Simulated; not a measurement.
# Si3NdBi2, a composed functional: a self-consistent calculation at fixed positions

Program: an electronic-structure code (development build), plane waves with its own PAW datasets. The cell is a known structure type with other elements put in, at an estimated volume. It was generated, and needn't be a real material.

## Input

Lengths are in Å, energies in eV and positions fractional. Keys for the starting density, mixing and convergence are left out.

```yaml
crystal:
  lattice:
    - [2.424327, 4.199055, 0.0]
    - [-2.424327, 4.199055, 0.0]
    - [0.0, 0.0, 7.723133]
  atoms:
    - { symbol: Si, position: [0.3333, 0.3334, 0.641] }
    - { symbol: Si, position: [0.6667, 0.6666, 0.359] }
    - { symbol: Si, position: [0.0, 0.0, 0.5] }
    - { symbol: Nd, position: [0.0, 0.0, 0.0] }
    - { symbol: Bi, position: [0.3333, 0.3334, 0.25062] }
    - { symbol: Bi, position: [0.6667, 0.6666, 0.74938] }
kpoints:
  mp_grid: { grid: [4, 4, 3], shift: [0.0, 0.0, 0.0] }
magnetization:
  spin_polarized: false
scf:
  occupations: { method: fermi_dirac }
  lower_state_search: "off"
hamiltonian:
  pseudopotentials: { kind: paw }
  xc: { exchange: b88, correlation: lyp }
basis:
  ecutwfc: 420
```

## Result

- Free energy: -34115.4816 eV per cell, -5685.9136 eV per atom (its zero depends on the PAW datasets)
- Energy extrapolated to zero smearing: -34115.1261 eV per cell
- Valence electrons: 56
- k-points at the start of the run: 17
- Spin: not polarised

Electrons near each atom are the smooth valence density's integral over a sphere (radii in Å: Si 1.40, Nd 1.40, Bi 1.40). The spheres may overlap, only waves up to 11 Å⁻¹ are summed, and the values aren't ionic charges.

| Atom | Electrons |
|---|---|
| Si 1 | 3.01 |
| Si 2 | 3.01 |
| Si 3 | 2.91 |
| Nd 4 | 11.51 |
| Bi 5 | 12.93 |
| Bi 6 | 12.93 |

Long-wave Fourier components of the smooth valence density, as its integral over the cell times exp(-iG·r), in electrons:

| h k l | d, Å | Re | Im |
|---|---|---|---|
| 0 0 1 | 7.723 | 4.57 | 0.00 |
| 0 1 0 | 4.199 | -1.52 | 0.00 |
| 1 1 0 | 4.199 | -1.50 | 0.00 |
| 1 0 0 | 4.199 | -1.50 | 0.00 |
| 0 0 2 | 3.862 | -10.2 | 0.00 |
| 0 1 1 | 3.689 | -6.77 | 0.00 |
| 0 1 -1 | 3.689 | 21.9 | 0.00 |
| 1 1 1 | 3.689 | 21.9 | 0.00 |
| 1 1 -1 | 3.689 | -6.78 | 0.00 |
| 1 0 1 | 3.689 | -6.78 | 0.00 |
| 1 0 -1 | 3.689 | 21.9 | 0.00 |
| 0 1 2 | 2.842 | 13.2 | 0.00 |
| 0 1 -2 | 2.842 | 16.1 | 0.00 |
| 1 1 2 | 2.842 | 16.0 | 0.00 |

A later search on this cell and these settings reached a state 1.4 meV per atom lower, so the state above isn't the ground state.
